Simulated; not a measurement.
# Sc2Nd2Si2, PBE: a self-consistent calculation at fixed positions

Program: an electronic-structure code (development build), plane waves with its own PAW datasets. The cell is a known structure type with other elements put in, then strained and with its atoms displaced. It was generated, and needn't be a real material.

## Input

Lengths are in Å, energies in eV and positions fractional. Keys for the starting density, mixing and convergence are left out.

```yaml
crystal:
  lattice:
    - [0.104866, 4.393439, 0.11642]
    - [4.390625, 0.104866, -0.098019]
    - [2.427808, 2.035286, -8.148438]
  atoms:
    - { symbol: Sc, position: [0.492991, 0.988815, 0.003298] }
    - { symbol: Sc, position: [0.996174, 0.496848, 0.993957] }
    - { symbol: Nd, position: [0.331295, 0.312117, 0.351815] }
    - { symbol: Nd, position: [0.672388, 0.67142, 0.649231] }
    - { symbol: Si, position: [0.126266, 0.118488, 0.752666] }
    - { symbol: Si, position: [0.876229, 0.864668, 0.255123] }
kpoints:
  mp_grid: { grid: [4, 4, 3], shift: [0.5, 0.5, 0.0] }
magnetization:
  spin_polarized: false
scf:
  occupations: { method: fermi_dirac }
  lower_state_search: "off"
hamiltonian:
  pseudopotentials: { kind: paw }
  xc: pbe
basis:
  ecutwfc: 420
```

## Result

- Free energy: -20205.1828 eV per cell, -3367.5305 eV per atom (its zero depends on the PAW datasets)
- Energy extrapolated to zero smearing: -20204.4727 eV per cell
- Valence electrons: 58
- k-points at the start of the run: 24
- Spin: not polarised

Electrons near each atom are the smooth valence density's integral over a sphere (radii in Å: Sc 1.40, Nd 1.40, Si 1.40). The spheres may overlap, only waves up to 11 Å⁻¹ are summed, and the values aren't ionic charges.

| Atom | Electrons |
|---|---|
| Sc 1 | 9.48 |
| Sc 2 | 9.48 |
| Nd 3 | 11.46 |
| Nd 4 | 11.47 |
| Si 5 | 3.21 |
| Si 6 | 3.18 |

Long-wave Fourier components of the smooth valence density, as its integral over the cell times exp(-iG·r), in electrons:

| h k l | d, Å | Re | Im |
|---|---|---|---|
| 0 0 1 | 8.143 | 5.28 | 0.22 |
| 1 0 0 | 4.293 | -5.72 | -0.09 |
| 0 1 1 | 4.283 | -5.59 | -0.41 |
| 0 1 0 | 4.184 | -4.82 | 0.16 |
| 1 0 1 | 4.178 | -4.69 | 0.31 |
| 0 0 2 | 4.071 | 6.13 | 0.53 |
| 1 0 -1 | 3.505 | 13.0 | -0.74 |
| 0 1 2 | 3.490 | 12.9 | 0.21 |
| 0 1 -1 | 3.336 | 12.3 | 1.38 |
| 1 0 2 | 3.324 | 12.3 | 0.52 |
| 1 1 1 | 3.180 | 3.50 | -0.59 |
| 1 -1 0 | 3.026 | 2.73 | -0.83 |
| 1 1 0 | 2.968 | -19.9 | -1.29 |
| 1 1 2 | 2.956 | -20.0 | -1.44 |

This state isn't known to be the ground state.
